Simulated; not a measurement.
# As2Te2Na2, revPBE with spin-orbit coupling: a self-consistent calculation at fixed positions

Program: an electronic-structure code (development build), plane waves with its own PAW datasets. The cell is a known structure type with other elements put in, at an estimated volume. It was generated, and needn't be a real material.

## Input

Lengths are in Å, energies in eV and positions fractional. Keys for the starting density, mixing and convergence are left out.

```yaml
crystal:
  lattice:
    - [0.0, 4.04856, 0.0]
    - [4.04856, 0.0, 0.0]
    - [2.02428, 2.02428, -8.406193]
  atoms:
    - { symbol: As, position: [0.5, 0.0, 0.0] }
    - { symbol: As, position: [0.0, 0.5, 0.0] }
    - { symbol: Te, position: [0.3095, 0.3095, 0.381] }
    - { symbol: Te, position: [0.6905, 0.6905, 0.619] }
    - { symbol: Na, position: [0.1145, 0.1145, 0.771] }
    - { symbol: Na, position: [0.8855, 0.8855, 0.229] }
kpoints:
  mp_grid: { grid: [5, 5, 2], shift: [0.5, 0.5, 0.0] }
magnetization:
  noncollinear: true
  spin_orbit: true
scf:
  occupations: { method: fermi_dirac }
hamiltonian:
  pseudopotentials: { kind: paw_fr }
  xc: revpbe
basis:
  ecutwfc: 420
```

## Result

- Free energy: -26675.1961 eV per cell, -4445.8660 eV per atom (its zero depends on the PAW datasets)
- Energy extrapolated to zero smearing: -26675.1282 eV per cell
- Valence electrons: 80
- k-points at the start of the run: 18
- Spin: spinor wavefunctions, with every site's spin moment under 0.01 μB

Electrons near each atom are the smooth valence density's integral over a sphere (radii in Å: As 1.40, Te 1.40, Na 1.40). The spheres may overlap, only waves up to 11 Å⁻¹ are summed, and the values aren't ionic charges.

| Atom | Electrons |
|---|---|
| As 1 | 13.85 |
| As 2 | 13.85 |
| Te 3 | 13.97 |
| Te 4 | 13.97 |
| Na 5 | 8.46 |
| Na 6 | 8.46 |

Long-wave Fourier components of the smooth valence density, as its integral over the cell times exp(-iG·r), in electrons:

| h k l | d, Å | Re | Im |
|---|---|---|---|
| 0 0 1 | 8.406 | 8.81 | 0.00 |
| 0 0 2 | 4.203 | 11.2 | 0.00 |
| 0 1 0 | 3.936 | 2.67 | 0.00 |
| 0 1 1 | 3.936 | 2.68 | 0.00 |
| 1 0 0 | 3.936 | 2.67 | 0.00 |
| 1 0 1 | 3.936 | 2.68 | 0.00 |
| 0 1 2 | 3.282 | 10.6 | 0.00 |
| 0 1 -1 | 3.282 | 10.6 | 0.00 |
| 1 0 2 | 3.282 | 10.6 | 0.00 |
| 1 0 -1 | 3.282 | 10.6 | 0.00 |
| 1 1 1 | 2.863 | 11.5 | 0.00 |
| 1 -1 0 | 2.863 | 11.5 | 0.00 |
| 0 0 3 | 2.802 | 24.9 | 0.00 |
| 1 1 0 | 2.710 | -29.4 | 0.00 |

This state isn't known to be the ground state.
